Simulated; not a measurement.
# Fe2C2O6, PBEsol +U: a self-consistent calculation at fixed positions

Program: an electronic-structure code (development build), plane waves with its own PAW datasets. The cell matches entry 9016410 of the Crystallography Open Database, at 1.048 times its volume per atom.

## Input

Lengths are in Å, energies in eV and positions fractional. Keys for the starting density, mixing and convergence are left out.

```yaml
crystal:
  lattice:
    - [4.570441, 0.0, 0.0]
    - [-2.28522, 3.958124, 0.0]
    - [-2.28522, 1.319375, 4.485806]
  atoms:
    - { symbol: Fe, position: [0.0, 0.0, 0.0], spin: 4.0 }
    - { symbol: Fe, position: [0.5, 0.5, 0.5], spin: 4.0 }
    - { symbol: C, position: [0.25, 0.75, 0.75] }
    - { symbol: C, position: [0.75, 0.25, 0.25] }
    - { symbol: O, position: [0.53, 0.75, 0.75] }
    - { symbol: O, position: [0.25, 0.03, 0.75] }
    - { symbol: O, position: [0.97, 0.47, 0.75] }
    - { symbol: O, position: [0.47, 0.25, 0.25] }
    - { symbol: O, position: [0.75, 0.97, 0.25] }
    - { symbol: O, position: [0.03, 0.53, 0.25] }
kpoints:
  mp_grid: { grid: [5, 5, 4], shift: [0.5, 0.5, 0.0] }
magnetization:
  spin_polarized: true
scf:
  occupations: { method: fermi_dirac }
hamiltonian:
  pseudopotentials: { kind: paw }
  xc: pbesol
  hubbard:
    projectors: all-electron-ortho-atomic
    sites: [{ species: Fe, l: d, u_eff: 4.26 }]
    double_counting: amf
basis:
  ecutwfc: 420
```

## Result

- Free energy: -12758.3283 eV per cell, -1275.8328 eV per atom (its zero depends on the PAW datasets)
- Energy extrapolated to zero smearing: -12758.3283 eV per cell
- Valence electrons: 76
- k-points at the start of the run: 51 (the crystal's symmetry wasn't imposed)
- Spin: collinear
- Total spin moment of the cell: about 0.0 μB

Electrons near each atom are the smooth valence density's integral over a sphere (radii in Å: Fe 1.40, C 1.06, O 0.95). The spheres may overlap, only waves up to 11 Å⁻¹ are summed, and the values aren't ionic charges. The spin moments are the program's own, from other spheres that don't overlap.

| Atom | Electrons | Spin moment, μB |
|---|---|---|
| Fe 1 | 16.15 | 0.01 |
| Fe 2 | 16.15 | -0.01 |
| C 3 | 6.04 | 0.00 |
| C 4 | 6.04 | 0.00 |
| O 5 | 6.02 | -0.01 |
| O 6 | 6.02 | 0.00 |
| O 7 | 6.02 | 0.01 |
| O 8 | 6.02 | -0.01 |
| O 9 | 6.02 | 0.00 |
| O 10 | 6.02 | 0.01 |

Long-wave Fourier components of the smooth valence density, as its integral over the cell times exp(-iG·r), in electrons:

| h k l | d, Å | Re | Im |
|---|---|---|---|
| 0 1 1 | 3.412 | 13.7 | 0.00 |
| 1 0 -1 | 3.412 | 13.7 | 0.00 |
| 1 -1 0 | 3.412 | 13.7 | 0.00 |
| 0 1 -1 | 2.563 | 28.8 | 0.00 |
| 1 0 1 | 2.563 | 28.9 | 0.00 |
| 1 -1 -2 | 2.563 | 28.8 | 0.00 |
| 1 1 0 | 2.285 | 12.4 | 0.00 |
| 1 -2 -1 | 2.285 | 12.4 | 0.00 |
| 2 -1 -1 | 2.285 | 12.4 | 0.00 |
| 0 0 2 | 2.243 | -4.91 | 0.00 |
| 1 1 1 | 2.036 | 14.4 | 0.00 |
| 1 1 -1 | 2.036 | -14.4 | 0.00 |
| 1 -2 -2 | 2.036 | -14.4 | 0.00 |
| 1 -2 0 | 2.036 | 14.4 | 0.00 |

This state isn't known to be the ground state.
